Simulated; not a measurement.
# BeCo, PBE0: a self-consistent calculation at fixed positions

Program: an electronic-structure code (development build), plane waves with its own PAW datasets. The cell is strained, with displaced atoms. It was generated, and needn't be a real material.

## Input

Lengths are in Å, energies in eV and positions fractional. Keys for the starting density, mixing and convergence are left out.

```yaml
crystal:
  lattice:
    - [2.659281, 0.034352, -0.029745]
    - [0.034352, 2.601431, -0.013586]
    - [-0.029745, -0.013586, 2.629489]
  atoms:
    - { symbol: Be, position: [0.98881, 0.019856, 0.005179] }
    - { symbol: Co, position: [0.511164, 0.512153, 0.486258] }
kpoints:
  mp_grid: { grid: [5, 5, 5], shift: [0, 0, 0] }
magnetization:
  spin_polarized: false
scf:
  occupations: { method: gaussian, width: 0.0145 }
hamiltonian:
  pseudopotentials: { kind: paw }
  xc: pbe0
basis:
  ecutwfc: 420
```

## Result

The hybrid ran on the mesh above. Its free energy and density were then corrected to a 7×7×7 mesh, by adding the change that a PBE run showed between the two meshes.

- Free energy: -5217.0961 eV per cell, -2608.5481 eV per atom (its zero depends on the PAW datasets)
- Valence electrons: 19
- k-points at the start of the run: 63
- Spin: not polarised

Electrons near each atom are the smooth valence density's integral over a sphere (radii in Å: Be 1.31, Co 1.39). The spheres may overlap, only waves up to 11 Å⁻¹ are summed, and the values aren't ionic charges.

| Atom | Electrons |
|---|---|
| Be 1 | 2.46 |
| Co 2 | 17.17 |

Long-wave Fourier components of the smooth valence density, as its integral over the cell times exp(-iG·r), in electrons:

| h k l | d, Å | Re | Im |
|---|---|---|---|
| 1 0 0 | 2.658 | -11.4 | 0.87 |
| 0 0 1 | 2.629 | -11.3 | -1.04 |
| 0 1 0 | 2.601 | -11.2 | 0.83 |
| 1 0 -1 | 1.890 | 8.97 | -1.41 |
| 1 1 0 | 1.883 | 8.96 | -1.32 |
| 0 1 -1 | 1.858 | 8.79 | -1.44 |
| 1 0 1 | 1.849 | 8.87 | 0.14 |
| 0 1 1 | 1.840 | 8.83 | 0.09 |
| 1 -1 0 | 1.835 | 8.79 | 0.06 |
| 1 1 -1 | 1.548 | -7.26 | 1.71 |
| 1 1 1 | 1.515 | -7.25 | 0.44 |
| 1 -1 -1 | 1.511 | -7.22 | 0.56 |
| 1 -1 1 | 1.499 | -7.13 | -0.67 |
| 2 0 0 | 1.329 | 5.85 | -0.84 |

This state isn't known to be the ground state.
